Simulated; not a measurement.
# Au2As2Br2, a composed functional: a self-consistent calculation at fixed positions

Program: an electronic-structure code (development build), plane waves with its own PAW datasets. The cell is a known structure type with other elements put in, then strained and with its atoms displaced. It was generated, and needn't be a real material.

## Input

Lengths are in Å, energies in eV and positions fractional. Keys for the starting density, mixing and convergence are left out.

```yaml
crystal:
  lattice:
    - [4.546744, -0.00406, 0.012305]
    - [-0.00406, 4.564013, 0.01661]
    - [0.019379, 0.026158, 7.182016]
  atoms:
    - { symbol: Au, position: [0.006709, 0.976092, 0.996232] }
    - { symbol: Au, position: [0.490435, 0.494961, 0.008685] }
    - { symbol: As, position: [0.481792, 0.044611, 0.665396] }
    - { symbol: As, position: [0.997031, 0.551377, 0.346891] }
    - { symbol: Br, position: [0.531359, 0.993301, 0.220235] }
    - { symbol: Br, position: [0.995505, 0.47243, 0.775099] }
kpoints:
  mp_grid: { grid: [2, 2, 2], shift: [0, 0, 0] }
magnetization:
  spin_polarized: false
scf:
  occupations: { method: methfessel_paxton, width: 0.0376 }
hamiltonian:
  pseudopotentials: { kind: paw }
  xc:
    exchange: hjs_pbesol
    correlation: pbesol
    exx: { coeff: 0.289, omega: 0.191 }
basis:
  ecutwfc: 420
```

## Result

The hybrid ran on the mesh above. Its free energy and density were then corrected to a 4×4×3 mesh, by adding the change that a PBEsol run showed between the two meshes.

- Free energy: -41263.3338 eV per cell, -6877.2223 eV per atom (its zero depends on the PAW datasets)
- Valence electrons: 82
- k-points at the start of the run: 8
- Spin: not polarised

Electrons near each atom are the smooth valence density's integral over a sphere (radii in Å: Au 1.40, As 1.40, Br 1.40). The spheres may overlap, only waves up to 11 Å⁻¹ are summed, and the values aren't ionic charges.

| Atom | Electrons |
|---|---|
| Au 1 | 17.70 |
| Au 2 | 17.69 |
| As 3 | 13.41 |
| As 4 | 13.42 |
| Br 5 | 6.03 |
| Br 6 | 6.01 |

Long-wave Fourier components of the smooth valence density, as its integral over the cell times exp(-iG·r), in electrons:

| h k l | d, Å | Re | Im |
|---|---|---|---|
| 0 0 1 | 7.182 | 21.8 | 0.06 |
| 0 1 0 | 4.564 | 0.06 | 1.69 |
| 1 0 0 | 4.547 | 0.18 | -1.71 |
| 0 1 1 | 3.865 | 7.03 | 12.7 |
| 1 0 1 | 3.851 | 1.05 | -11.0 |
| 0 1 -1 | 3.839 | -5.79 | -10.5 |
| 1 0 -1 | 3.832 | -2.77 | 9.53 |
| 0 0 2 | 3.591 | 10.7 | -0.28 |
| 1 -1 0 | 3.224 | -0.86 | -8.32 |
| 1 1 0 | 3.218 | -1.35 | 7.13 |
| 1 1 1 | 2.947 | 34.1 | -1.24 |
| 1 -1 -1 | 2.943 | 30.8 | 2.84 |
| 1 -1 1 | 2.940 | 32.5 | 1.57 |
| 1 1 -1 | 2.927 | 30.0 | 0.80 |

This state isn't known to be the ground state.
